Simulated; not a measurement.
# SnFe2V, r2SCAN: a self-consistent calculation at fixed positions

Program: an electronic-structure code (development build), plane waves with its own PAW datasets. The cell is a crystal's, with a point defect. It was generated, and needn't be a real material.

## Input

Lengths are in Å, energies in eV and positions fractional. Keys for the starting density, mixing and convergence are left out.

```yaml
crystal:
  lattice:
    - [0.020624, 2.854661, 2.752349]
    - [2.896378, -0.080009, 2.852982]
    - [2.916942, 2.975858, -0.100572]
  atoms:
    - { symbol: Sn, position: [0.005163, 0.049309, 0.013172] }
    - { symbol: Fe, position: [0.428707, 0.553811, 0.534383] }
    - { symbol: V, position: [0.252974, 0.274745, 0.249509] }
    - { symbol: Fe, position: [0.774102, 0.776619, 0.740159] }
kpoints:
  mp_grid: { grid: [6, 5, 5], shift: [0.0, 0.5, 0.5] }
magnetization:
  spin_polarized: false
scf:
  occupations: { method: fermi_dirac }
  lower_state_search: "off"
hamiltonian:
  pseudopotentials: { kind: paw }
  xc: r2scan
basis:
  ecutwfc: 500
```

## Result

- Free energy: -17924.1641 eV per cell, -4481.0410 eV per atom (its zero depends on the PAW datasets)
- Energy extrapolated to zero smearing: -17924.0573 eV per cell
- Valence electrons: 59
- k-points at the start of the run: 76
- Spin: not polarised

Electrons near each atom are the smooth valence density's integral over a sphere (radii in Å: Sn 1.40, Fe 1.40, V 1.40). The spheres may overlap, only waves up to 11 Å⁻¹ are summed, and the values aren't ionic charges.

| Atom | Electrons |
|---|---|
| Sn 1 | 13.03 |
| Fe 2 | 16.33 |
| V 3 | 12.82 |
| Fe 4 | 16.41 |

Long-wave Fourier components of the smooth valence density, as the integral over the cell of the density times exp(-iG·r), in electrons:

| h k l | d, Å | Re | Im |
|---|---|---|---|
| 0 0 1 | 3.441 | -3.70 | 5.05 |
| 0 1 0 | 3.409 | -2.33 | 4.42 |
| 1 1 1 | 3.286 | -5.56 | -5.26 |
| 1 0 0 | 3.256 | -0.47 | -2.48 |
| 1 0 1 | 2.950 | -0.57 | 2.86 |
| 0 1 1 | 2.896 | -2.41 | -6.59 |
| 1 1 0 | 2.848 | -0.11 | 3.53 |
| 0 1 -1 | 2.124 | 28.9 | -5.32 |
| 1 1 2 | 2.081 | 27.4 | -8.09 |
| 1 -1 0 | 2.052 | 25.6 | 8.49 |
| 1 2 1 | 2.031 | 24.8 | -12.5 |
| 1 0 -1 | 2.030 | 26.1 | 3.58 |
| 2 1 1 | 1.981 | 25.5 | -3.83 |
| 1 0 2 | 1.812 | -3.19 | -3.58 |

This state isn't known to be the ground state. Spin polarisation was switched off, and a magnetic state may lie much lower.
